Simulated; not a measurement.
# SrF2, r2SCAN: a self-consistent calculation at fixed positions

Program: an electronic-structure code (development build), plane waves with its own PAW datasets. The cell matches entry 9016413 of the Crystallography Open Database, at 1.090 times its volume per atom.

## Input

Lengths are in Å, energies in eV and positions fractional. Keys for the starting density, mixing and convergence are left out.

```yaml
crystal:
  lattice:
    - [0.0, 2.93945143, 2.93945143]
    - [2.93945143, 0.0, 2.93945143]
    - [2.93945143, 2.93945143, 0.0]
  atoms:
    - { symbol: Sr, position: [0.0, 0.0, 0.0], spin: 0.3333 }
    - { symbol: F, position: [0.25, 0.25, 0.25], spin: 0.3333 }
    - { symbol: F, position: [0.75, 0.75, 0.75], spin: 0.3333 }
kpoints:
  mp_grid: { grid: [5, 5, 5], shift: [0.0, 0.0, 0.0] }
magnetization:
  spin_polarized: true
scf:
  occupations: { method: fermi_dirac, width: 0.062 }
hamiltonian:
  pseudopotentials: { kind: paw }
  xc: r2scan
basis:
  ecutwfc: 500
total_charge: -1.0
```

## Result

- Free energy: -5171.3458 eV per cell, -1723.7819 eV per atom (its zero depends on the PAW datasets)
- Energy extrapolated to zero smearing: -5171.3427 eV per cell
- Valence electrons: 25
- k-points at the start of the run: 10
- Spin: collinear
- Total spin moment of the cell: about 0.9 μB

Electrons near each atom are the smooth valence density's integral over a sphere (radii in Å: Sr 1.40, F 0.96). The spheres may overlap, only waves up to 11 Å⁻¹ are summed, and the values aren't ionic charges. The spin moments are the program's own, from other spheres that don't overlap.

| Atom | Electrons | Spin moment, μB |
|---|---|---|
| Sr 1 | 8.19 | 0.10 |
| F 2 | 6.79 | 0.07 |
| F 3 | 6.79 | 0.07 |

Long-wave Fourier components of the smooth valence density, as its integral over the cell times exp(-iG·r), in electrons:

| h k l | d, Å | Re | Im |
|---|---|---|---|
| 0 0 1 | 3.394 | 5.18 | 0.00 |
| 0 1 0 | 3.394 | 5.18 | 0.00 |
| 1 0 0 | 3.394 | 5.18 | 0.00 |
| 1 1 1 | 3.394 | 5.18 | 0.00 |
| 0 1 1 | 2.939 | -6.31 | 0.00 |
| 1 0 1 | 2.939 | -6.31 | 0.00 |
| 1 1 0 | 2.939 | -6.31 | 0.00 |
| 0 1 -1 | 2.079 | 11.0 | 0.00 |
| 1 0 -1 | 2.079 | 11.0 | 0.00 |
| 1 1 2 | 2.079 | 11.0 | 0.00 |
| 1 -1 0 | 2.079 | 11.0 | 0.00 |
| 1 2 1 | 2.079 | 11.0 | 0.00 |
| 2 1 1 | 2.079 | 11.0 | 0.00 |
| 0 1 2 | 1.773 | 1.63 | 0.00 |

This state isn't known to be the ground state.
